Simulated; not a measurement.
# LaSe3, r2SCAN: a self-consistent calculation at fixed positions

Program: an electronic-structure code (development build), plane waves with its own PAW datasets. The system is an isolated atom, molecule or cluster in a periodic box.

## Input

Lengths are in Å, energies in eV and positions fractional. Keys for the starting density, mixing and convergence are left out.

```yaml
crystal:
  lattice:
    - [11.662931, 0.0, 0.0]
    - [0.0, 10.769095, 0.0]
    - [0.0, 0.0, 11.640958]
  atoms:
    - { symbol: La, position: [0.426793832, 0.374009732, 0.564049238] }
    - { symbol: Se, position: [0.497592575, 0.625990268, 0.654002141] }
    - { symbol: Se, position: [0.654654011, 0.438475288, 0.447313566] }
    - { symbol: Se, position: [0.345345989, 0.503912026, 0.345997859] }
kpoints:
  mp_grid: { grid: [1, 1, 1], shift: [0.0, 0.0, 0.0] }
magnetization:
  spin_polarized: false
scf:
  occupations: { method: fermi_dirac }
  lower_state_search: "off"
hamiltonian:
  pseudopotentials: { kind: paw }
  xc: r2scan
total_charge: 1
basis:
  ecutwfc: 500
```

## Result

- Free energy: -22692.0287 eV per cell, -5673.0072 eV per atom (its zero depends on the PAW datasets)
- Energy extrapolated to zero smearing: -22691.8513 eV per cell
- Valence electrons: 58
- k-points at the start of the run: 1
- Spin: not polarised

Electrons near each atom are the smooth valence density's integral over a sphere (radii in Å: La 1.40, Se 1.40). The spheres may overlap, only waves up to 11 Å⁻¹ are summed, and the values aren't ionic charges.

| Atom | Electrons |
|---|---|
| La 1 | 8.05 |
| Se 2 | 14.59 |
| Se 3 | 14.55 |
| Se 4 | 14.59 |

Long-wave Fourier components of the smooth valence density, as its integral over the cell times exp(-iG·r), in electrons:

| h k l | d, Å | Re | Im |
|---|---|---|---|
| 1 0 0 | 11.663 | -41.5 | -4.30 |
| 0 0 1 | 11.641 | -41.0 | -1.51 |
| 0 1 0 | 10.769 | -47.3 | -0.84 |
| 1 0 1 | 8.239 | 24.1 | -6.62 |
| 1 0 -1 | 8.239 | 33.4 | 4.62 |
| 1 1 0 | 7.912 | 35.0 | 1.58 |
| 1 -1 0 | 7.912 | 30.0 | 6.06 |
| 0 1 1 | 7.905 | 25.4 | 10.4 |
| 0 1 -1 | 7.905 | 41.4 | -1.13 |
| 1 1 1 | 6.544 | -12.2 | -1.67 |
| 1 1 -1 | 6.544 | -37.5 | 0.78 |
| 1 -1 1 | 6.544 | -22.5 | 6.53 |
| 1 -1 -1 | 6.544 | -18.1 | -0.83 |
| 2 0 0 | 5.832 | 8.77 | 6.51 |

This state isn't known to be the ground state.
